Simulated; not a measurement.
# Pd2Se4, PBE: a self-consistent calculation at fixed positions

Program: an electronic-structure code (development build), plane waves with its own PAW datasets. The cell is a known structure type with other elements put in, then strained and with its atoms displaced. It was generated, and needn't be a real material.

## Input

Lengths are in Å, energies in eV and positions fractional. Keys for the starting density, mixing and convergence are left out.

```yaml
crystal:
  lattice:
    - [3.86036, -0.020274, 0.013531]
    - [-1.947738, 3.382292, 0.016188]
    - [0.041446, 0.081182, 11.586808]
  atoms:
    - { symbol: Pd, position: [0.304082, 0.665921, 0.001632] }
    - { symbol: Pd, position: [0.634382, 0.32705, 0.505754] }
    - { symbol: Se, position: [0.317711, 0.695602, 0.383783] }
    - { symbol: Se, position: [0.681534, 0.37844, 0.872241] }
    - { symbol: Se, position: [0.878688, 0.899694, 0.647456] }
    - { symbol: Se, position: [0.995822, 0.993629, 0.121237] }
kpoints:
  mp_grid: { grid: [5, 5, 2], shift: [0.5, 0.5, 0.5] }
magnetization:
  spin_polarized: false
scf:
  occupations: { method: fermi_dirac, width: 0.0228 }
  lower_state_search: "off"
hamiltonian:
  pseudopotentials: { kind: paw }
  xc: pbe
basis:
  ecutwfc: 420
```

## Result

- Free energy: -35822.4509 eV per cell, -5970.4085 eV per atom (its zero depends on the PAW datasets)
- Energy extrapolated to zero smearing: -35822.4464 eV per cell
- Valence electrons: 100
- k-points at the start of the run: 25
- Spin: not polarised

Electrons near each atom are the smooth valence density's integral over a sphere (radii in Å: Pd 1.40, Se 1.40). The spheres may overlap, only waves up to 11 Å⁻¹ are summed, and the values aren't ionic charges.

| Atom | Electrons |
|---|---|
| Pd 1 | 17.16 |
| Pd 2 | 17.09 |
| Se 3 | 14.77 |
| Se 4 | 14.75 |
| Se 5 | 14.71 |
| Se 6 | 14.79 |

Long-wave Fourier components of the smooth valence density, as the integral over the cell of the density times exp(-iG·r), in electrons:

| h k l | d, Å | Re | Im |
|---|---|---|---|
| 0 0 1 | 11.586 | 1.13 | 2.96 |
| 0 0 2 | 5.793 | 29.3 | -1.00 |
| 0 0 3 | 3.862 | 1.55 | -5.69 |
| 0 1 0 | 3.372 | -3.51 | 9.93 |
| 1 -1 0 | 3.365 | -1.63 | -3.69 |
| 1 0 0 | 3.335 | -2.19 | 5.75 |
| 0 1 1 | 3.250 | 7.61 | 0.39 |
| 1 -1 -1 | 3.232 | -10.8 | 2.66 |
| 1 -1 1 | 3.231 | 13.5 | 10.3 |
| 0 1 -1 | 3.225 | -8.82 | 8.28 |
| 1 0 1 | 3.216 | -13.2 | -12.1 |
| 1 0 -1 | 3.194 | 28.0 | -8.42 |
| 0 1 2 | 2.932 | -9.69 | -30.2 |
| 1 -1 -2 | 2.911 | -17.7 | 30.1 |

This state isn't known to be the ground state.
